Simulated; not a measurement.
# NbF6Rb2, r2SCAN: a self-consistent calculation at fixed positions

Program: an electronic-structure code (development build), plane waves with its own PAW datasets. The cell is strained, with displaced atoms. It was generated, and needn't be a real material.

## Input

Lengths are in Å, energies in eV and positions fractional. Keys for the starting density, mixing and convergence are left out.

```yaml
crystal:
  lattice:
    - [3.080605, 5.333941, 0.001668]
    - [-3.083368, 5.335537, 0.00095]
    - [0.000567, 0.001195, 4.872814]
  atoms:
    - { symbol: Nb, position: [0.960555, 0.023918, 0.998386] }
    - { symbol: F, position: [0.156844, 0.678578, 0.207552] }
    - { symbol: F, position: [0.174236, 0.130462, 0.190031] }
    - { symbol: F, position: [0.708225, 0.148916, 0.218773] }
    - { symbol: F, position: [0.840346, 0.305797, 0.792614] }
    - { symbol: F, position: [0.31739, 0.852091, 0.803282] }
    - { symbol: F, position: [0.828671, 0.853212, 0.76046] }
    - { symbol: Rb, position: [0.317132, 0.331272, 0.676095] }
    - { symbol: Rb, position: [0.647535, 0.675489, 0.320558] }
kpoints:
  mp_grid: { grid: [4, 4, 4], shift: [0.0, 0.0, 0.0] }
magnetization:
  spin_polarized: false
scf:
  occupations: { method: fermi_dirac }
  lower_state_search: "off"
hamiltonian:
  pseudopotentials: { kind: paw }
  xc: r2scan
basis:
  ecutwfc: 500
```

## Result

- Free energy: -15988.2388 eV per cell, -1776.4710 eV per atom (its zero depends on the PAW datasets)
- Energy extrapolated to zero smearing: -15988.1349 eV per cell
- Valence electrons: 73
- k-points at the start of the run: 36
- Spin: not polarised

Electrons near each atom are the smooth valence density's integral over a sphere (radii in Å: Nb 1.40, F 0.96, Rb 1.40). The spheres may overlap, only waves up to 11 Å⁻¹ are summed, and the values aren't ionic charges.

| Atom | Electrons |
|---|---|
| Nb 1 | 12.55 |
| F 2 | 6.73 |
| F 3 | 6.77 |
| F 4 | 6.89 |
| F 5 | 6.83 |
| F 6 | 6.73 |
| F 7 | 6.75 |
| Rb 8 | 7.44 |
| Rb 9 | 7.45 |

Long-wave Fourier components of the smooth valence density, as its integral over the cell times exp(-iG·r), in electrons:

| h k l | d, Å | Re | Im |
|---|---|---|---|
| 0 1 0 | 5.338 | 14.7 | -0.96 |
| 1 0 0 | 5.336 | 11.8 | 1.80 |
| 1 1 0 | 5.335 | 12.6 | -0.12 |
| 0 0 1 | 4.873 | 13.6 | 0.29 |
| 0 1 1 | 3.599 | 12.8 | -1.58 |
| 1 0 1 | 3.599 | 10.3 | 0.22 |
| 0 1 -1 | 3.599 | 11.5 | -2.11 |
| 1 1 1 | 3.599 | 13.2 | -3.11 |
| 1 0 -1 | 3.598 | 13.0 | -0.27 |
| 1 1 -1 | 3.597 | 12.0 | -0.01 |
| 1 -1 0 | 3.082 | 4.11 | 4.42 |
| 1 2 0 | 3.081 | 4.99 | -2.92 |
| 2 1 0 | 3.080 | 4.22 | 6.21 |
| 0 2 0 | 2.669 | -10.3 | -2.47 |

This state isn't known to be the ground state.
